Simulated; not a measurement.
# Sc2P2O8, r2SCAN: a self-consistent calculation at fixed positions

Program: an electronic-structure code (development build), plane waves with its own PAW datasets. The cell matches entry 1530428 of the Crystallography Open Database, at 0.995 times its volume per atom.

## Input

Lengths are in Å, energies in eV and positions fractional. Keys for the starting density, mixing and convergence are left out.

```yaml
crystal:
  lattice:
    - [-3.28111, 3.28111, 2.890311]
    - [3.28111, -3.28111, 2.890311]
    - [3.28111, 3.28111, -2.890311]
  atoms:
    - { symbol: Sc, position: [0.875, 0.125, 0.75] }
    - { symbol: Sc, position: [0.125, 0.875, 0.25] }
    - { symbol: P, position: [0.625, 0.375, 0.25] }
    - { symbol: P, position: [0.375, 0.625, 0.75] }
    - { symbol: O, position: [0.6376, 0.2071, 0.4305] }
    - { symbol: O, position: [0.2071, 0.2766, 0.5695] }
    - { symbol: O, position: [0.2766, 0.2071, 0.0695] }
    - { symbol: O, position: [0.2071, 0.6376, 0.9305] }
    - { symbol: O, position: [0.3624, 0.7929, 0.5695] }
    - { symbol: O, position: [0.7929, 0.3624, 0.0695] }
    - { symbol: O, position: [0.7234, 0.7929, 0.9305] }
    - { symbol: O, position: [0.7929, 0.7234, 0.4305] }
kpoints:
  mp_grid: { grid: [4, 4, 4], shift: [0.0, 0.0, 0.0] }
magnetization:
  spin_polarized: false
scf:
  occupations: { method: gaussian, width: 0.0234 }
  lower_state_search: "off"
hamiltonian:
  pseudopotentials: { kind: paw }
  xc: r2scan
basis:
  ecutwfc: 500
```

## Result

- Free energy: -10365.3718 eV per cell, -863.7810 eV per atom (its zero depends on the PAW datasets)
- Energy extrapolated to zero smearing: -10365.3718 eV per cell
- Valence electrons: 80
- k-points at the start of the run: 13
- Spin: not polarised

Electrons near each atom are the smooth valence density's integral over a sphere (radii in Å: Sc 1.40, P 1.39, O 0.95). The spheres may overlap, only waves up to 11 Å⁻¹ are summed, and the values aren't ionic charges.

| Atom | Electrons |
|---|---|
| Sc 1 | 9.73 |
| Sc 2 | 9.73 |
| P 3 | 9.96 |
| P 4 | 9.96 |
| O 5 | 5.98 |
| O 6 | 5.98 |
| O 7 | 5.98 |
| O 8 | 5.98 |
| O 9 | 5.98 |
| O 10 | 5.98 |
| O 11 | 5.98 |
| O 12 | 5.98 |

Long-wave Fourier components of the smooth valence density, as its integral over the cell times exp(-iG·r), in electrons:

| h k l | d, Å | Re | Im |
|---|---|---|---|
| 1 0 0 | 4.338 | 4.37 | 0.00 |
| 0 1 0 | 4.338 | 4.37 | 0.00 |
| 0 1 -1 | 4.338 | -4.37 | 0.00 |
| 1 0 -1 | 4.338 | 4.37 | 0.00 |
| 1 -1 1 | 3.281 | -23.6 | 0.00 |
| 1 -1 -1 | 3.281 | 23.6 | 0.00 |
| 0 1 1 | 2.617 | -3.21 | 0.00 |
| 0 1 -2 | 2.617 | 3.21 | 0.00 |
| 1 0 1 | 2.617 | 3.21 | 0.00 |
| 1 0 -2 | 2.617 | 3.21 | 0.00 |
| 2 -1 0 | 2.617 | 3.21 | 0.00 |
| 1 -2 0 | 2.617 | 3.21 | 0.00 |
| 1 -2 1 | 2.617 | 3.21 | 0.00 |
| 2 -1 -1 | 2.617 | -3.21 | 0.00 |

This state isn't known to be the ground state.
